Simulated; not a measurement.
# DyCsS2, PBE: a self-consistent calculation at fixed positions

Program: an electronic-structure code (development build), plane waves with its own PAW datasets. The cell is a known structure type with other elements put in, then strained and with its atoms displaced. It was generated, and needn't be a real material.

## Input

Lengths are in Å, energies in eV and positions fractional. Keys for the starting density, mixing and convergence are left out.

```yaml
crystal:
  lattice:
    - [3.99533, -0.00445, 0.003008]
    - [-2.001519, 3.463658, -0.003504]
    - [-1.99329, 1.151693, 7.49431]
  atoms:
    - { symbol: Dy, position: [0.410264, 0.471927, 0.471038] }
    - { symbol: Cs, position: [0.958879, 0.986291, 0.008822] }
    - { symbol: S, position: [0.220106, 0.77264, 0.722186] }
    - { symbol: S, position: [0.803864, 0.274893, 0.301333] }
kpoints:
  mp_grid: { grid: [5, 5, 3], shift: [0.5, 0.5, 0.0] }
magnetization:
  spin_polarized: false
scf:
  occupations: { method: fermi_dirac }
  lower_state_search: "off"
hamiltonian:
  pseudopotentials: { kind: paw }
  xc: pbe
basis:
  ecutwfc: 420
```

## Result

- Free energy: -18081.7887 eV per cell, -4520.4472 eV per atom (its zero depends on the PAW datasets)
- Energy extrapolated to zero smearing: -18081.4006 eV per cell
- Valence electrons: 41
- k-points at the start of the run: 38
- Spin: not polarised

Electrons near each atom are the smooth valence density's integral over a sphere (radii in Å: Dy 1.40, Cs 1.40, S 1.32). The spheres may overlap, only waves up to 11 Å⁻¹ are summed, and the values aren't ionic charges.

| Atom | Electrons |
|---|---|
| Dy 1 | 17.98 |
| Cs 2 | 6.78 |
| S 3 | 5.28 |
| S 4 | 5.58 |

Long-wave Fourier components of the smooth valence density, as the integral over the cell of the density times exp(-iG·r), in electrons:

| h k l | d, Å | Re | Im |
|---|---|---|---|
| 0 0 1 | 7.497 | -13.2 | -3.43 |
| 0 0 2 | 3.748 | 11.4 | 5.63 |
| 1 -1 -1 | 3.422 | -9.78 | -2.00 |
| 0 1 0 | 3.422 | -9.78 | -2.14 |
| 1 0 0 | 3.417 | -6.13 | -6.48 |
| 1 -1 0 | 3.312 | 9.97 | 5.28 |
| 0 1 1 | 3.307 | 10.3 | 6.22 |
| 1 0 -1 | 3.304 | 9.64 | 6.18 |
| 0 1 -1 | 2.949 | 20.5 | -0.04 |
| 1 -1 -2 | 2.946 | 20.2 | 2.24 |
| 1 0 1 | 2.946 | 16.4 | 8.27 |
| 1 -1 1 | 2.747 | -5.32 | -6.10 |
| 0 1 2 | 2.742 | -5.59 | -6.82 |
| 1 0 -2 | 2.740 | -8.28 | -1.46 |

This state isn't known to be the ground state. Spin polarisation was switched off, and a magnetic state may lie much lower.
